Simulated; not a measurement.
# Te2Au2KNa, PBE: a self-consistent calculation at fixed positions

Program: an electronic-structure code (development build), plane waves with its own PAW datasets. The cell is a crystal's, with a point defect. It was generated, and needn't be a real material.

## Input

Lengths are in Å, energies in eV and positions fractional. Keys for the starting density, mixing and convergence are left out.

```yaml
crystal:
  lattice:
    - [4.701501, 0.098845, 0.02598]
    - [-2.265148, 4.075635, -0.072897]
    - [0.048257, -0.128489, 8.642894]
  atoms:
    - { symbol: Te, position: [0.324206, 0.656514, 0.750538] }
    - { symbol: Te, position: [0.679202, 0.347566, 0.251433] }
    - { symbol: Au, position: [0.314759, 0.64201, 0.248199] }
    - { symbol: Au, position: [0.696121, 0.341743, 0.744955] }
    - { symbol: K, position: [0.987478, 0.012037, 0.009778] }
    - { symbol: Na, position: [0.007696, 0.013195, 0.489719] }
kpoints:
  mp_grid: { grid: [4, 5, 2], shift: [0.5, 0.5, 0.0] }
magnetization:
  spin_polarized: false
scf:
  occupations: { method: fermi_dirac, width: 0.0521 }
  lower_state_search: "off"
hamiltonian:
  pseudopotentials: { kind: paw }
  xc: pbe
basis:
  ecutwfc: 420
```

## Result

- Free energy: -43286.1252 eV per cell, -7214.3542 eV per atom (its zero depends on the PAW datasets)
- Energy extrapolated to zero smearing: -43286.1252 eV per cell
- Valence electrons: 88
- k-points at the start of the run: 20
- Spin: not polarised

Electrons near each atom are the smooth valence density's integral over a sphere (radii in Å: Te 1.40, Au 1.40, K 1.40, Na 1.40). The spheres may overlap, only waves up to 11 Å⁻¹ are summed, and the values aren't ionic charges.

| Atom | Electrons |
|---|---|
| Te 1 | 14.16 |
| Te 2 | 14.19 |
| Au 3 | 17.87 |
| Au 4 | 17.86 |
| K 5 | 7.88 |
| Na 6 | 8.17 |

Long-wave Fourier components of the smooth valence density, as its integral over the cell times exp(-iG·r), in electrons:

| h k l | d, Å | Re | Im |
|---|---|---|---|
| 0 0 1 | 8.640 | -0.74 | -1.03 |
| 0 0 2 | 4.320 | -39.9 | -0.82 |
| 1 0 0 | 4.157 | -7.35 | 0.63 |
| 0 1 0 | 4.121 | -16.8 | -1.81 |
| 1 -1 0 | 4.010 | -13.5 | 2.52 |
| 0 1 -1 | 3.763 | -4.87 | 0.19 |
| 1 0 -1 | 3.753 | 4.65 | 0.29 |
| 1 0 1 | 3.740 | -6.79 | -0.03 |
| 0 1 1 | 3.677 | 2.85 | 1.29 |
| 1 -1 1 | 3.672 | 2.78 | -1.56 |
| 1 -1 -1 | 3.603 | -4.90 | 4.02 |
| 0 1 -2 | 3.027 | 36.4 | -1.03 |
| 1 0 -2 | 3.002 | 27.8 | -0.78 |
| 1 0 2 | 2.989 | 28.6 | 0.19 |

This state isn't known to be the ground state.
